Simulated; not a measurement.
# F6NaTl2Ir, r2SCAN +U: a self-consistent calculation at fixed positions

Program: an electronic-structure code (development build), plane waves with its own PAW datasets. The cell is a known structure type with other elements put in, then strained and with its atoms displaced. It was generated, and needn't be a real material.

## Input

Lengths are in Å, energies in eV and positions fractional. Keys for the starting density, mixing and convergence are left out.

```yaml
crystal:
  lattice:
    - [-0.001451, 4.301788, 4.26005]
    - [4.240231, 0.004116, 4.254483]
    - [4.245992, 4.301983, -0.001645]
  atoms:
    - { symbol: F, position: [0.76893, 0.232211, 0.23516] }
    - { symbol: F, position: [0.232657, 0.772243, 0.235844] }
    - { symbol: F, position: [0.23024, 0.765558, 0.770287] }
    - { symbol: F, position: [0.764445, 0.226346, 0.770582] }
    - { symbol: F, position: [0.236697, 0.233259, 0.765345] }
    - { symbol: F, position: [0.76764, 0.769583, 0.22892] }
    - { symbol: Na, position: [0.504403, 0.498392, 0.4903] }
    - { symbol: Tl, position: [0.244372, 0.2466, 0.261479] }
    - { symbol: Tl, position: [0.759937, 0.744321, 0.747143] }
    - { symbol: Ir, position: [0.992459, 0.999691, 0.006044] }
kpoints:
  mp_grid: { grid: [4, 4, 4], shift: [0.0, 0.0, 0.5] }
magnetization:
  spin_polarized: true
scf:
  occupations: { method: fermi_dirac }
hamiltonian:
  pseudopotentials: { kind: paw }
  xc: r2scan
  hubbard:
    projectors: all-electron-ortho-atomic
    sites: [{ species: Ir, l: d, u_eff: 3.73 }]
    double_counting: amf
basis:
  ecutwfc: 500
```

## Result

- Free energy: -41218.5791 eV per cell, -4121.8579 eV per atom (its zero depends on the PAW datasets)
- Energy extrapolated to zero smearing: -41218.5791 eV per cell
- Valence electrons: 94
- k-points at the start of the run: 32
- Spin: collinear, with every site's spin moment under 0.01 μB

Electrons near each atom are the smooth valence density's integral over a sphere (radii in Å: F 0.96, Na 1.40, Tl 1.40, Ir 1.40). The spheres may overlap, only waves up to 11 Å⁻¹ are summed, and the values aren't ionic charges.

| Atom | Electrons |
|---|---|
| F 1 | 6.77 |
| F 2 | 6.74 |
| F 3 | 6.75 |
| F 4 | 6.75 |
| F 5 | 6.74 |
| F 6 | 6.78 |
| Na 7 | 8.42 |
| Tl 8 | 11.10 |
| Tl 9 | 11.10 |
| Ir 10 | 16.30 |

Eigenvalues of the Hubbard occupation matrices (spin up; spin down):

- Ir 10 5d: 0.26 0.27 1.00 1.00 1.00; 0.26 0.27 1.00 1.00 1.00

Long-wave Fourier components of the smooth valence density, as its integral over the cell times exp(-iG·r), in electrons:

| h k l | d, Å | Re | Im |
|---|---|---|---|
| 0 0 1 | 4.930 | 9.12 | -0.96 |
| 1 0 0 | 4.930 | 10.7 | 0.80 |
| 1 1 1 | 4.928 | 9.06 | -0.22 |
| 0 1 0 | 4.921 | 10.2 | -0.06 |
| 1 0 1 | 4.300 | 14.6 | 1.12 |
| 1 1 0 | 4.258 | 14.5 | 0.78 |
| 0 1 1 | 4.244 | 14.5 | 0.09 |
| 2 1 1 | 3.027 | 19.8 | 0.45 |
| 0 1 -1 | 3.024 | 20.0 | 1.12 |
| 1 1 2 | 3.022 | 19.8 | 0.60 |
| 1 -1 0 | 3.019 | 20.0 | -0.44 |
| 1 0 -1 | 3.008 | 19.8 | 0.89 |
| 1 2 1 | 3.003 | 19.7 | 0.84 |
| 2 1 2 | 2.588 | 1.10 | -0.28 |

This state isn't known to be the ground state.
